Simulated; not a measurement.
# NaBa2ReO6, a composed functional: a self-consistent calculation at fixed positions

Program: an electronic-structure code (development build), plane waves with its own PAW datasets. The cell is a slab in vacuum. It was generated, and needn't be a real material.

## Input

Lengths are in Å, energies in eV and positions fractional. Keys for the starting density, mixing and convergence are left out.

```yaml
crystal:
  lattice:
    - [6.014194, 0.0, 0.0]
    - [-2.995548, -5.254637, 0.0]
    - [0.0, 0.0, 13.120709]
  atoms:
    - { symbol: Na, position: [0.293983, 0.703886, 0.222099] }
    - { symbol: Ba, position: [0.632867, 0.374279, 0.141983] }
    - { symbol: Ba, position: [0.974415, 0.048058, 0.323354] }
    - { symbol: Re, position: [0.958994, 0.042197, 0.046797] }
    - { symbol: O, position: [0.111471, 0.893909, 0.132476] }
    - { symbol: O, position: [0.121554, 0.335036, 0.122065] }
    - { symbol: O, position: [0.478794, 0.515483, 0.327552] }
    - { symbol: O, position: [0.481153, 0.056618, 0.328974] }
    - { symbol: O, position: [0.930968, 0.523653, 0.332197] }
    - { symbol: O, position: [0.669273, 0.895088, 0.123487] }
kpoints:
  mp_grid: { grid: [4, 4, 1], shift: [0.5, 0.5, 0.0] }
magnetization:
  spin_polarized: false
scf:
  occupations: { method: fermi_dirac, width: 0.019 }
  lower_state_search: "off"
hamiltonian:
  pseudopotentials: { kind: paw }
  xc: { exchange: r2scan, correlation: pbe }
basis:
  ecutwfc: 500
```

## Result

- Free energy: -27699.2118 eV per cell, -2769.9212 eV per atom (its zero depends on the PAW datasets)
- Energy extrapolated to zero smearing: -27699.2003 eV per cell
- Valence electrons: 80
- k-points at the start of the run: 8
- Spin: not polarised

Electrons near each atom are the smooth valence density's integral over a sphere (radii in Å: Na 1.40, Ba 1.40, Re 1.40, O 0.95). The spheres may overlap, only waves up to 11 Å⁻¹ are summed, and the values aren't ionic charges.

| Atom | Electrons |
|---|---|
| Na 1 | 8.47 |
| Ba 2 | 7.30 |
| Ba 3 | 7.28 |
| Re 4 | 14.15 |
| O 5 | 5.63 |
| O 6 | 5.69 |
| O 7 | 5.35 |
| O 8 | 5.35 |
| O 9 | 5.34 |
| O 10 | 5.70 |

Long-wave Fourier components of the smooth valence density, as its integral over the cell times exp(-iG·r), in electrons:

| h k l | d, Å | Re | Im |
|---|---|---|---|
| 0 0 1 | 13.121 | 20.6 | -56.8 |
| 0 0 2 | 6.560 | -13.1 | -13.7 |
| 0 1 0 | 5.255 | 10.9 | -0.59 |
| 1 0 0 | 5.225 | 10.8 | -0.40 |
| 1 -1 0 | 5.215 | 7.95 | 7.61 |
| 0 1 1 | 4.878 | 14.2 | -3.99 |
| 0 1 -1 | 4.878 | 9.33 | 0.15 |
| 1 0 1 | 4.854 | 8.39 | -0.28 |
| 1 0 -1 | 4.854 | 14.7 | 3.59 |
| 1 -1 1 | 4.846 | 13.1 | 7.71 |
| 1 -1 -1 | 4.846 | 7.00 | 7.16 |
| 0 0 3 | 4.374 | 7.92 | -13.1 |
| 0 1 2 | 4.101 | 11.4 | -14.4 |
| 0 1 -2 | 4.101 | 9.54 | 0.11 |

This state isn't known to be the ground state.
